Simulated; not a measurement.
# PdO2Ag2, ωPBEh: a self-consistent calculation at fixed positions

Program: an electronic-structure code (development build), plane waves with its own PAW datasets. The cell matches entry 1509691 of the Crystallography Open Database, at 1.012 times its volume per atom.

## Input

Lengths are in Å, energies in eV and positions fractional. Keys for the starting density, mixing and convergence are left out.

```yaml
crystal:
  lattice:
    - [0.0, 3.019601, 0.0]
    - [4.572748, 0.0, 0.0]
    - [2.286374, 1.509801, -4.967871]
  atoms:
    - { symbol: Pd, position: [0.0, 0.0, 0.0] }
    - { symbol: O, position: [0.3627, 0.8627, 0.2746] }
    - { symbol: O, position: [0.6373, 0.1373, 0.7254] }
    - { symbol: Ag, position: [0.35758, 0.35758, 0.28484] }
    - { symbol: Ag, position: [0.64242, 0.64242, 0.71516] }
kpoints:
  mp_grid: { grid: [4, 3, 2], shift: [0, 0, 0] }
magnetization:
  spin_polarized: false
scf:
  occupations: { method: fermi_dirac }
hamiltonian:
  pseudopotentials: { kind: paw }
  xc: wpbeh
basis:
  ecutwfc: 420
```

## Result

The hybrid ran on the mesh above. Its free energy and density were then corrected to a 6×4×4 mesh, by adding the change that a PBE run showed between the two meshes.

- Free energy: -23286.4137 eV per cell, -4657.2827 eV per atom (its zero depends on the PAW datasets)
- Valence electrons: 68
- k-points at the start of the run: 14
- Spin: not polarised

Electrons near each atom are the smooth valence density's integral over a sphere (radii in Å: Pd 1.40, O 0.95, Ag 1.40). The spheres may overlap, only waves up to 11 Å⁻¹ are summed, and the values aren't ionic charges.

| Atom | Electrons |
|---|---|
| Pd 1 | 17.59 |
| O 2 | 5.64 |
| O 3 | 5.64 |
| Ag 4 | 17.97 |
| Ag 5 | 17.97 |

Long-wave Fourier components of the smooth valence density, as its integral over the cell times exp(-iG·r), in electrons:

| h k l | d, Å | Re | Im |
|---|---|---|---|
| 0 0 1 | 4.968 | 6.43 | 0.00 |
| 0 1 0 | 4.154 | 1.76 | 0.00 |
| 0 1 1 | 4.154 | 1.76 | 0.00 |
| 1 0 0 | 2.889 | -9.77 | 0.00 |
| 1 0 1 | 2.889 | -9.77 | 0.00 |
| 0 1 2 | 2.682 | 24.3 | 0.00 |
| 0 1 -1 | 2.682 | 24.3 | 0.00 |
| 1 1 1 | 2.520 | 24.1 | 0.00 |
| 1 -1 0 | 2.520 | 24.1 | 0.00 |
| 0 0 2 | 2.484 | -17.1 | 0.00 |
| 0 2 1 | 2.286 | 35.8 | 0.00 |
| 1 1 0 | 2.247 | 5.61 | 0.00 |
| 1 1 2 | 2.247 | 5.61 | 0.00 |
| 1 -1 1 | 2.247 | 5.61 | 0.00 |

This state isn't known to be the ground state.
